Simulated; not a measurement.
# TbS2Rb, revPBE: a self-consistent calculation at fixed positions

Program: an electronic-structure code (development build), plane waves with its own PAW datasets. The cell is a crystal's, with a point defect. It was generated, and needn't be a real material.

## Input

Lengths are in Å, energies in eV and positions fractional. Keys for the starting density, mixing and convergence are left out.

```yaml
crystal:
  lattice:
    - [2.051796, 3.548408, -0.008097]
    - [-2.046698, 3.545464, -0.000219]
    - [-2.06312, 1.171865, 7.678389]
  atoms:
    - { symbol: Tb, position: [0.482913, 0.008922, 0.500115] }
    - { symbol: S, position: [0.215987, 0.496807, 0.72589] }
    - { symbol: S, position: [0.782476, 0.45842, 0.312866] }
    - { symbol: Rb, position: [0.000989, 0.999022, 0.979067] }
kpoints:
  mp_grid: { grid: [5, 5, 3], shift: [0.0, 0.5, 0.0] }
magnetization:
  spin_polarized: false
scf:
  occupations: { method: fermi_dirac }
  lower_state_search: "off"
hamiltonian:
  pseudopotentials: { kind: paw }
  xc: revpbe
basis:
  ecutwfc: 420
```

## Result

- Free energy: -15034.3392 eV per cell, -3758.5848 eV per atom (its zero depends on the PAW datasets)
- Energy extrapolated to zero smearing: -15033.9286 eV per cell
- Valence electrons: 40
- k-points at the start of the run: 38
- Spin: not polarised

Electrons near each atom are the smooth valence density's integral over a sphere (radii in Å: Tb 1.40, S 1.32, Rb 1.40). The spheres may overlap, only waves up to 11 Å⁻¹ are summed, and the values aren't ionic charges.

| Atom | Electrons |
|---|---|
| Tb 1 | 16.75 |
| S 2 | 5.33 |
| S 3 | 5.35 |
| Rb 4 | 7.51 |

Long-wave Fourier components of the smooth valence density, as the integral over the cell of the density times exp(-iG·r), in electrons:

| h k l | d, Å | Re | Im |
|---|---|---|---|
| 0 0 1 | 7.676 | -12.4 | 1.41 |
| 0 0 2 | 3.838 | 12.5 | 2.95 |
| 1 0 0 | 3.507 | -6.35 | -1.42 |
| 1 1 0 | 3.507 | -8.46 | -0.74 |
| 0 1 1 | 3.506 | -6.84 | 1.44 |
| 1 0 -1 | 3.398 | 10.9 | -0.12 |
| 1 1 1 | 3.388 | 11.3 | 1.13 |
| 0 1 0 | 3.387 | 11.0 | -1.59 |
| 1 1 -1 | 3.023 | 21.1 | 1.51 |
| 0 1 2 | 3.022 | 20.7 | -0.08 |
| 1 0 1 | 3.016 | 20.6 | 1.17 |
| 1 0 -2 | 2.818 | -5.75 | -1.81 |
| 0 1 -1 | 2.807 | -5.46 | 0.65 |
| 1 1 2 | 2.807 | -4.53 | 0.14 |

This state isn't known to be the ground state. Spin polarisation was switched off, and a magnetic state may lie much lower.
